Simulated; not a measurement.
# NAuCa3, r2SCAN: a self-consistent calculation at fixed positions

Program: an electronic-structure code (development build), plane waves with its own PAW datasets. The cell is strained, with displaced atoms. It was generated, and needn't be a real material.

## Input

Lengths are in Å, energies in eV and positions fractional. Keys for the starting density, mixing and convergence are left out.

```yaml
crystal:
  lattice:
    - [4.806973, -0.006978, 0.003629]
    - [-0.006978, 4.830213, -0.006671]
    - [0.003629, -0.006671, 4.83169]
  atoms:
    - { symbol: "N", position: [0.475604, 0.505582, 0.523354] }
    - { symbol: Au, position: [0.986504, 0.971844, 0.009591] }
    - { symbol: Ca, position: [0.97846, 0.519045, 0.498158] }
    - { symbol: Ca, position: [0.489739, 0.996559, 0.49137] }
    - { symbol: Ca, position: [0.468145, 0.503505, 0.996962] }
kpoints:
  mp_grid: { grid: [4, 4, 4], shift: [0.5, 0.5, 0.0] }
magnetization:
  spin_polarized: false
scf:
  occupations: { method: fermi_dirac }
  lower_state_search: "off"
hamiltonian:
  pseudopotentials: { kind: paw }
  xc: r2scan
basis:
  ecutwfc: 500
```

## Result

- Free energy: -19017.5374 eV per cell, -3803.5075 eV per atom (its zero depends on the PAW datasets)
- Energy extrapolated to zero smearing: -19017.4897 eV per cell
- Valence electrons: 54
- k-points at the start of the run: 32
- Spin: not polarised

Electrons near each atom are the smooth valence density's integral over a sphere (radii in Å: N 1.02, Au 1.40, Ca 1.40). The spheres may overlap, only waves up to 11 Å⁻¹ are summed, and the values aren't ionic charges.

| Atom | Electrons |
|---|---|
| N 1 | 4.82 |
| Au 2 | 17.80 |
| Ca 3 | 8.53 |
| Ca 4 | 8.52 |
| Ca 5 | 8.54 |

Long-wave Fourier components of the smooth valence density, as the integral over the cell of the density times exp(-iG·r), in electrons:

| h k l | d, Å | Re | Im |
|---|---|---|---|
| 0 0 1 | 4.832 | 3.56 | -0.62 |
| 0 1 0 | 4.830 | 3.28 | 4.19 |
| 1 0 0 | 4.807 | 3.56 | -0.36 |
| 0 1 -1 | 3.421 | 10.4 | 3.19 |
| 1 -1 0 | 3.412 | 10.8 | -0.93 |
| 0 1 1 | 3.411 | 10.7 | -0.33 |
| 1 0 1 | 3.410 | 11.0 | -1.19 |
| 1 0 -1 | 3.405 | 10.7 | 1.27 |
| 1 1 0 | 3.402 | 10.3 | 4.31 |
| 1 -1 1 | 2.791 | 22.9 | 1.35 |
| 1 -1 -1 | 2.783 | 23.2 | 0.82 |
| 1 1 -1 | 2.783 | 22.8 | 3.61 |
| 1 1 1 | 2.781 | 22.9 | 4.18 |
| 0 0 2 | 2.416 | 25.7 | -1.19 |

This state isn't known to be the ground state.
